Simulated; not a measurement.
# Ba2YYb3O7, PBE +U: a self-consistent calculation at fixed positions

Program: an electronic-structure code (development build), plane waves with its own PAW datasets. The cell is a known structure type with other elements put in, then strained and with its atoms displaced. It was generated, and needn't be a real material.

## Input

Lengths are in Å, energies in eV and positions fractional. Keys for the starting density, mixing and convergence are left out.

```yaml
crystal:
  lattice:
    - [3.964757, 0.023171, -0.011886]
    - [0.023566, 4.08128, 0.03419]
    - [-0.036331, 0.10276, 12.203913]
  atoms:
    - { symbol: Ba, position: [0.495979, 0.494059, 0.179922] }
    - { symbol: Ba, position: [0.500793, 0.50717, 0.816401] }
    - { symbol: "Y", position: [0.497648, 0.493353, 0.498307] }
    - { symbol: Yb, position: [0.992614, 0.007344, 0.997278], spin: 1.0 }
    - { symbol: Yb, position: [0.98926, 0.005051, 0.355173], spin: 1.0 }
    - { symbol: Yb, position: [0.99806, 0.98975, 0.643199], spin: 1.0 }
    - { symbol: O, position: [0.999298, 0.006471, 0.161351] }
    - { symbol: O, position: [0.99208, 0.988969, 0.840109] }
    - { symbol: O, position: [0.492459, 0.010827, 0.381035] }
    - { symbol: O, position: [0.502134, 0.02056, 0.627561] }
    - { symbol: O, position: [0.994705, 0.498553, 0.37896] }
    - { symbol: O, position: [0.007683, 0.488006, 0.614536] }
    - { symbol: O, position: [0.000382, 0.495264, 0.998759] }
kpoints:
  mp_grid: { grid: [5, 5, 2], shift: [0.5, 0.0, 0.0] }
magnetization:
  spin_polarized: true
scf:
  occupations: { method: methfessel_paxton, width: 0.2509 }
hamiltonian:
  pseudopotentials: { kind: paw }
  xc: pbe
  hubbard:
    sites: [{ species: Yb, l: f, u_eff: 2.24 }]
    projectors: all-electron-ortho-atomic
basis:
  ecutwfc: 420
```

## Result

- Free energy: -61118.7731 eV per cell, -4701.4441 eV per atom (its zero depends on the PAW datasets)
- Energy extrapolated to zero smearing: -61118.7695 eV per cell
- Valence electrons: 145
- k-points at the start of the run: 26
- Spin: collinear
- Total spin moment of the cell: about 1.9 μB

Electrons near each atom are the smooth valence density's integral over a sphere (radii in Å: Ba 1.40, Y 1.40, Yb 1.40, O 0.95). The spheres may overlap, only waves up to 11 Å⁻¹ are summed, and the values aren't ionic charges. The spin moments are the program's own, from other spheres that don't overlap.

| Atom | Electrons | Spin moment, μB |
|---|---|---|
| Ba 1 | 7.39 | 0.00 |
| Ba 2 | 7.40 | 0.00 |
| Y 3 | 8.87 | -0.03 |
| Yb 4 | 22.96 | 0.77 |
| Yb 5 | 22.93 | 0.49 |
| Yb 6 | 22.93 | 0.49 |
| O 7 | 5.70 | 0.02 |
| O 8 | 5.74 | 0.02 |
| O 9 | 5.81 | 0.02 |
| O 10 | 5.81 | 0.04 |
| O 11 | 5.78 | 0.01 |
| O 12 | 5.78 | 0.01 |
| O 13 | 5.75 | 0.05 |

Long-wave Fourier components of the smooth valence density, as its integral over the cell times exp(-iG·r), in electrons:

| h k l | d, Å | Re | Im |
|---|---|---|---|
| 0 0 1 | 12.203 | -13.1 | 0.29 |
| 0 0 2 | 6.101 | 12.5 | 0.75 |
| 0 1 0 | 4.081 | 44.8 | -2.01 |
| 0 0 3 | 4.067 | 44.9 | 1.01 |
| 1 0 0 | 3.965 | 55.2 | 2.19 |
| 0 1 1 | 3.890 | -3.14 | 0.51 |
| 0 1 -1 | 3.850 | 0.47 | -0.45 |
| 1 0 -1 | 3.777 | 7.94 | 0.46 |
| 1 0 1 | 3.764 | 8.99 | 0.21 |
| 0 1 2 | 3.419 | -0.79 | -1.02 |
| 0 1 -2 | 3.366 | -1.45 | -1.93 |
| 1 0 -2 | 3.334 | 11.3 | -0.37 |
| 1 0 2 | 3.315 | 8.51 | 0.90 |
| 0 0 4 | 3.051 | -28.2 | 1.24 |

This state isn't known to be the ground state.
